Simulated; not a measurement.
# Ge4Ca2Be4, LDA with spin-orbit coupling: a self-consistent calculation at fixed positions

Program: an electronic-structure code (development build), plane waves with its own PAW datasets. The cell matches entry 7222659 of the Crystallography Open Database, at 1.040 times its volume per atom.

## Input

Lengths are in Å, energies in eV and positions fractional. Keys for the starting density, mixing and convergence are left out.

```yaml
crystal:
  lattice:
    - [4.073036, 0.0, 0.0]
    - [0.0, 4.073036, 0.0]
    - [0.0, 0.0, 10.050876]
  atoms:
    - { symbol: Ge, position: [0.25, 0.25, 0.368] }
    - { symbol: Ge, position: [0.75, 0.75, 0.632] }
    - { symbol: Ca, position: [0.25, 0.25, 0.749] }
    - { symbol: Ca, position: [0.75, 0.75, 0.251] }
    - { symbol: Be, position: [0.25, 0.25, 0.108] }
    - { symbol: Be, position: [0.75, 0.75, 0.892] }
    - { symbol: Ge, position: [0.75, 0.25, 0.0] }
    - { symbol: Ge, position: [0.25, 0.75, 0.0] }
    - { symbol: Be, position: [0.75, 0.25, 0.5] }
    - { symbol: Be, position: [0.25, 0.75, 0.5] }
kpoints:
  mp_grid: { grid: [5, 5, 2], shift: [0.5, 0.5, 0.0] }
magnetization:
  noncollinear: true
  spin_orbit: true
scf:
  occupations: { method: gaussian, width: 0.0903 }
hamiltonian:
  pseudopotentials: { kind: paw_fr }
  xc: lda
basis:
  ecutwfc: 420
```

## Result

- Free energy: -20763.9866 eV per cell, -2076.3987 eV per atom (its zero depends on the PAW datasets)
- Energy extrapolated to zero smearing: -20763.9814 eV per cell
- Valence electrons: 84
- k-points at the start of the run: 12
- Spin: spinor wavefunctions, with every site's spin moment under 0.01 μB

Electrons near each atom are the smooth valence density's integral over a sphere (radii in Å: Ge 1.40, Ca 1.40, Be 1.31). The spheres may overlap, only waves up to 11 Å⁻¹ are summed, and the values aren't ionic charges.

| Atom | Electrons |
|---|---|
| Ge 1 | 13.09 |
| Ge 2 | 13.09 |
| Ca 3 | 8.54 |
| Ca 4 | 8.54 |
| Be 5 | 2.03 |
| Be 6 | 2.03 |
| Ge 7 | 13.20 |
| Ge 8 | 13.20 |
| Be 9 | 1.78 |
| Be 10 | 1.78 |

Long-wave Fourier components of the smooth valence density, as its integral over the cell times exp(-iG·r), in electrons:

| h k l | d, Å | Re | Im |
|---|---|---|---|
| 0 0 1 | 10.051 | 7.80 | 0.00 |
| 0 0 2 | 5.025 | 9.48 | 0.00 |
| 0 1 1 | 3.775 | -4.06 | 0.00 |
| 0 1 -1 | 3.775 | 4.06 | 0.00 |
| 1 0 1 | 3.775 | -4.06 | 0.00 |
| 1 0 -1 | 3.775 | 4.06 | 0.00 |
| 0 0 3 | 3.350 | 35.1 | 0.00 |
| 0 1 2 | 3.164 | 18.5 | 0.00 |
| 0 1 -2 | 3.164 | -18.5 | 0.00 |
| 1 0 2 | 3.164 | 18.5 | 0.00 |
| 1 0 -2 | 3.164 | -18.5 | 0.00 |
| 1 1 0 | 2.880 | -10.7 | 0.00 |
| 1 -1 0 | 2.880 | 10.7 | 0.00 |
| 1 1 1 | 2.769 | 29.5 | 0.00 |

This state isn't known to be the ground state.
